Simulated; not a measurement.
# H3Ge3Sr3Ga3, a composed functional: a self-consistent calculation at fixed positions

Program: an electronic-structure code (development build), plane waves with its own PAW datasets. The cell is a slab in vacuum. It was generated, and needn't be a real material.

## Input

Lengths are in Å, energies in eV and positions fractional. Keys for the starting density, mixing and convergence are left out.

```yaml
crystal:
  lattice:
    - [6.510916, 0.0, 0.0]
    - [1.320831, -4.01426, 0.0]
    - [0.0, 0.0, 16.785613]
  atoms:
    - { symbol: H, position: [0.011886, 0.828603, 0.038853] }
    - { symbol: H, position: [0.406294, 0.038605, 0.235704] }
    - { symbol: H, position: [0.779695, 0.330125, 0.406377] }
    - { symbol: Ge, position: [0.648892, 0.407077, 0.078281] }
    - { symbol: Ge, position: [0.989275, 0.798991, 0.263159] }
    - { symbol: Ge, position: [0.380863, 0.022132, 0.439793] }
    - { symbol: Sr, position: [0.185718, 0.18102, 0.091353] }
    - { symbol: Sr, position: [0.592071, 0.451244, 0.28228] }
    - { symbol: Sr, position: [0.966, 0.793584, 0.44606] }
    - { symbol: Ga, position: [0.825328, 0.803092, 0.130452] }
    - { symbol: Ga, position: [0.173182, 0.191482, 0.289718] }
    - { symbol: Ga, position: [0.567286, 0.466783, 0.475551] }
kpoints:
  mp_grid: { grid: [3, 5, 1], shift: [0.5, 0.5, 0.0] }
magnetization:
  spin_polarized: false
scf:
  occupations: { method: fermi_dirac }
  lower_state_search: "off"
hamiltonian:
  pseudopotentials: { kind: paw }
  xc: { exchange: r2scan, correlation: pbe }
basis:
  ecutwfc: 500
```

## Result

- Free energy: -34991.2606 eV per cell, -2915.9384 eV per atom (its zero depends on the PAW datasets)
- Energy extrapolated to zero smearing: -34991.1788 eV per cell
- Valence electrons: 114
- k-points at the start of the run: 8
- Spin: not polarised

Electrons near each atom are the smooth valence density's integral over a sphere (radii in Å: H 0.66, Ge 1.40, Sr 1.40, Ga 1.40). The spheres may overlap, only waves up to 11 Å⁻¹ are summed, and the values aren't ionic charges.

| Atom | Electrons |
|---|---|
| H 1 | 0.62 |
| H 2 | 0.68 |
| H 3 | 0.70 |
| Ge 4 | 12.85 |
| Ge 5 | 13.19 |
| Ge 6 | 12.99 |
| Sr 7 | 8.00 |
| Sr 8 | 8.04 |
| Sr 9 | 8.03 |
| Ga 10 | 12.15 |
| Ga 11 | 12.20 |
| Ga 12 | 12.11 |

Long-wave Fourier components of the smooth valence density, as the integral over the cell of the density times exp(-iG·r), in electrons:

| h k l | d, Å | Re | Im |
|---|---|---|---|
| 0 0 1 | 16.786 | -11.6 | -68.8 |
| 0 0 2 | 8.393 | 6.63 | -1.15 |
| 1 0 0 | 6.185 | 0.27 | 6.50 |
| 1 0 1 | 5.803 | 12.8 | 2.13 |
| 1 0 -1 | 5.803 | 9.58 | 23.0 |
| 0 0 3 | 5.595 | -12.6 | -24.0 |
| 1 0 2 | 4.979 | -5.97 | 2.29 |
| 1 0 -2 | 4.979 | -40.7 | 11.1 |
| 0 0 4 | 4.196 | 13.0 | -7.08 |
| 1 0 3 | 4.149 | 17.9 | 5.94 |
| 1 0 -3 | 4.149 | -1.68 | -27.1 |
| 0 1 0 | 4.014 | 1.32 | -0.74 |
| 1 1 0 | 3.983 | 2.70 | -2.07 |
| 0 1 1 | 3.904 | -3.51 | -6.32 |

This state isn't known to be the ground state.
